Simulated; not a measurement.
# Ni2Mn2, LDA: a self-consistent calculation at fixed positions

Program: an electronic-structure code (development build), plane waves with its own PAW datasets. The cell is a known structure type with other elements put in, at an estimated volume, with no exact symmetry. It was generated, and needn't be a real material.

## Input

Lengths are in Å, energies in eV and positions fractional. Keys for the starting density, mixing and convergence are left out.

```yaml
crystal:
  lattice:
    - [5.358971, -0.037565, 0.026455]
    - [-0.018782, 2.574192, -0.00148]
    - [0.017687, -0.001979, 3.506698]
  atoms:
    - { symbol: Ni, position: [0.221281, 0.482429, 0.492861], spin: 1.45, spin_axis: [0.0, 0.0, 1.0] }
    - { symbol: Ni, position: [0.759621, 0.551461, 0.522303], spin: 1.45, spin_axis: [0.86603, 0.0, 0.5] }
    - { symbol: Mn, position: [0.03126, 0.053362, 0.010849], spin: 3.26, spin_axis: [0.86603, 0.0, -0.5] }
    - { symbol: Mn, position: [0.498599, 0.963623, 0.03947], spin: 3.26, spin_axis: [0.0, 0.0, -1.0] }
kpoints:
  mp_grid: { grid: [4, 7, 5], shift: [0.5, 0.0, 0.5] }
magnetization:
  noncollinear: true
  spin_orbit: false
scf:
  occupations: { method: fermi_dirac, width: 0.054 }
hamiltonian:
  pseudopotentials: { kind: paw }
  xc: lda
basis:
  ecutwfc: 420
```

## Result

The moments were held by a constraint that the input above leaves out: spin_locking {"lock_directions": true}.

- Free energy: -19227.9738 eV per cell, -4806.9935 eV per atom (its zero depends on the PAW datasets)
- Energy extrapolated to zero smearing: -19227.9415 eV per cell
- Valence electrons: 66
- k-points at the start of the run: 70
- Spin: spinor wavefunctions
- Total spin moment of the cell: about (1.7, 0.0, -3.8) μB

Electrons near each atom are the smooth valence density's integral over a sphere (radii in Å: Ni 1.38, Mn 1.40). The spheres may overlap, only waves up to 11 Å⁻¹ are summed, and the values aren't ionic charges. The spin moments are the program's own, under a smooth weight round each atom that overlaps its neighbours', so an atom can show some of a neighbour's spin and they needn't add up to the total.

| Atom | Electrons | Spin moment (x, y, z), μB |
|---|---|---|
| Ni 1 | 18.05 | 0.04, 0.00, -0.05 |
| Ni 2 | 17.79 | 0.01, 0.00, -0.04 |
| Mn 3 | 14.87 | 1.57, 0.00, -0.92 |
| Mn 4 | 14.58 | 0.01, 0.00, -2.57 |

Long-wave Fourier components of the smooth valence density, as the integral over the cell of the density times exp(-iG·r), in electrons:

| h k l | d, Å | Re | Im |
|---|---|---|---|
| 1 0 0 | 5.358 | 3.68 | -2.46 |
| 0 0 1 | 3.507 | -6.64 | -2.19 |
| 1 0 1 | 2.948 | -5.77 | -0.35 |
| 1 0 -1 | 2.921 | -0.48 | -4.01 |
| 2 0 0 | 2.679 | -6.20 | -6.52 |
| 0 1 0 | 2.574 | -6.42 | 1.64 |
| 1 -1 0 | 2.333 | 2.36 | 3.42 |
| 1 1 0 | 2.307 | -8.68 | -6.00 |
| 2 0 1 | 2.139 | 35.6 | -3.86 |
| 2 0 -1 | 2.119 | 36.4 | 3.16 |
| 0 1 -1 | 2.076 | 35.6 | 0.25 |
| 0 1 1 | 2.074 | 35.0 | -6.31 |
| 1 -1 1 | 1.947 | 0.67 | 3.76 |
| 1 -1 -1 | 1.938 | -3.90 | 0.46 |
